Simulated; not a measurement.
# Tl3Nd, PBE: a self-consistent calculation at fixed positions

Program: an electronic-structure code (development build), plane waves with its own PAW datasets. The cell is a crystal's, with a point defect. It was generated, and needn't be a real material.

## Input

Lengths are in Å, energies in eV and positions fractional. Keys for the starting density, mixing and convergence are left out.

```yaml
crystal:
  lattice:
    - [4.715939, -0.03795, -0.045809]
    - [-0.03795, 4.742009, 0.061657]
    - [-0.045809, 0.061657, 4.79511]
  atoms:
    - { symbol: Tl, position: [0.036217, 0.556209, 0.546836] }
    - { symbol: Tl, position: [0.486384, 0.953555, 0.521728] }
    - { symbol: Tl, position: [0.518593, 0.486311, 0.012885] }
    - { symbol: Nd, position: [0.031327, 0.00378, 0.983451] }
kpoints:
  mp_grid: { grid: [4, 4, 4], shift: [0.5, 0.5, 0.5] }
magnetization:
  spin_polarized: false
scf:
  occupations: { method: fermi_dirac }
  lower_state_search: "off"
hamiltonian:
  pseudopotentials: { kind: paw }
  xc: pbe
basis:
  ecutwfc: 420
```

## Result

- Free energy: -41662.3183 eV per cell, -10415.5796 eV per atom (its zero depends on the PAW datasets)
- Energy extrapolated to zero smearing: -41662.0174 eV per cell
- Valence electrons: 53
- k-points at the start of the run: 32
- Spin: not polarised

Electrons near each atom are the smooth valence density's integral over a sphere (radii in Å: Tl 1.40, Nd 1.40). The spheres may overlap, only waves up to 11 Å⁻¹ are summed, and the values aren't ionic charges.

| Atom | Electrons |
|---|---|
| Tl 1 | 11.40 |
| Tl 2 | 11.38 |
| Tl 3 | 11.35 |
| Nd 4 | 11.57 |

Long-wave Fourier components of the smooth valence density, as its integral over the cell times exp(-iG·r), in electrons:

| h k l | d, Å | Re | Im |
|---|---|---|---|
| 0 0 1 | 4.793 | 0.56 | 4.47 |
| 0 1 0 | 4.740 | 0.33 | 5.14 |
| 1 0 0 | 4.715 | -0.25 | -3.85 |
| 0 1 1 | 3.414 | -1.86 | -5.33 |
| 1 0 -1 | 3.394 | -0.86 | -0.80 |
| 1 -1 0 | 3.369 | -0.41 | -2.28 |
| 1 0 1 | 3.330 | 0.76 | 4.28 |
| 0 1 -1 | 3.328 | 0.37 | -5.86 |
| 1 1 0 | 3.317 | 1.24 | -0.45 |
| 1 -1 -1 | 2.799 | 24.2 | -0.25 |
| 1 1 1 | 2.733 | 21.8 | -4.61 |
| 1 1 -1 | 2.722 | 22.8 | -0.22 |
| 1 -1 1 | 2.716 | 23.4 | -5.20 |
| 0 0 2 | 2.397 | 18.9 | -4.10 |

This state isn't known to be the ground state.
